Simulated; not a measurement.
# Pd4Eu4Ge4, a composed functional +U: a self-consistent calculation at fixed positions

Program: an electronic-structure code (development build), plane waves with its own PAW datasets. The cell is a known structure type with other elements put in, then strained and with its atoms displaced. It was generated, and needn't be a real material.

## Input

Lengths are in Å, energies in eV and positions fractional. Keys for the starting density, mixing and convergence are left out.

```yaml
crystal:
  lattice:
    - [7.333911, -0.030435, 0.043927]
    - [-0.01903, 4.521027, -0.071495]
    - [0.048993, -0.127531, 8.078918]
  atoms:
    - { symbol: Pd, position: [0.263295, 0.247502, 0.380135] }
    - { symbol: Pd, position: [0.216531, 0.757234, 0.876201] }
    - { symbol: Pd, position: [0.768821, 0.265296, 0.10855] }
    - { symbol: Pd, position: [0.723887, 0.782461, 0.632778] }
    - { symbol: Eu, position: [0.033994, 0.252185, 0.702983] }
    - { symbol: Eu, position: [0.471252, 0.774224, 0.193818] }
    - { symbol: Eu, position: [0.528414, 0.276928, 0.807949] }
    - { symbol: Eu, position: [0.951456, 0.748329, 0.315659] }
    - { symbol: Ge, position: [0.155861, 0.255473, 0.071239] }
    - { symbol: Ge, position: [0.370945, 0.768039, 0.566262] }
    - { symbol: Ge, position: [0.631805, 0.261813, 0.430557] }
    - { symbol: Ge, position: [0.862153, 0.748236, 0.936952] }
kpoints:
  mp_grid: { grid: [3, 4, 3], shift: [0.5, 0.5, 0.0] }
magnetization:
  spin_polarized: false
scf:
  occupations: { method: fermi_dirac }
hamiltonian:
  pseudopotentials: { kind: paw }
  xc:
    exchange: { pbe: { weight: 1.0, kappa: 0.581, mu: 0.149 } }
    correlation: pbesol
  hubbard:
    projectors: atomic
    sites: [{ species: Pd, l: d, u: 2.32, j: 0.56 }]
basis:
  ecutwfc: 420
```

## Result

- Free energy: -79504.0862 eV per cell, -6625.3405 eV per atom (its zero depends on the PAW datasets)
- Energy extrapolated to zero smearing: -79502.3473 eV per cell
- Valence electrons: 196
- k-points at the start of the run: 18
- Spin: not polarised

Electrons near each atom are the smooth valence density's integral over a sphere (radii in Å: Pd 1.40, Eu 1.40, Ge 1.40). The spheres may overlap, only waves up to 11 Å⁻¹ are summed, and the values aren't ionic charges.

| Atom | Electrons |
|---|---|
| Pd 1 | 17.30 |
| Pd 2 | 17.33 |
| Pd 3 | 17.29 |
| Pd 4 | 17.32 |
| Eu 5 | 14.75 |
| Eu 6 | 14.72 |
| Eu 7 | 14.75 |
| Eu 8 | 14.71 |
| Ge 9 | 12.80 |
| Ge 10 | 12.83 |
| Ge 11 | 12.80 |
| Ge 12 | 12.85 |

Eigenvalues of the Hubbard occupation matrices (for one spin):

- Pd 1 4d: 0.96 0.97 0.97 0.98 0.98
- Pd 2 4d: 0.96 0.97 0.97 0.98 0.98
- Pd 3 4d: 0.96 0.96 0.97 0.98 0.98
- Pd 4 4d: 0.96 0.97 0.97 0.97 0.98

Long-wave Fourier components of the smooth valence density, as its integral over the cell times exp(-iG·r), in electrons:

| h k l | d, Å | Re | Im |
|---|---|---|---|
| 0 0 1 | 8.075 | 1.69 | 1.88 |
| 1 0 0 | 7.333 | -1.30 | 0.66 |
| 1 0 1 | 5.461 | 16.3 | 2.00 |
| 1 0 -1 | 5.397 | 16.6 | -0.46 |
| 0 1 0 | 4.519 | 1.89 | -0.29 |
| 0 0 2 | 4.038 | -4.12 | 2.22 |
| 0 1 -1 | 3.998 | 8.84 | -1.71 |
| 0 1 1 | 3.892 | -15.9 | -0.46 |
| 1 -1 0 | 3.861 | 2.13 | -2.12 |
| 1 1 0 | 3.833 | -4.47 | -0.55 |
| 2 0 0 | 3.667 | -17.9 | -1.92 |
| 1 0 2 | 3.555 | 21.0 | 4.16 |
| 1 -1 1 | 3.529 | -13.1 | -2.31 |
| 1 0 -2 | 3.519 | -21.3 | -3.85 |

This state isn't known to be the ground state.
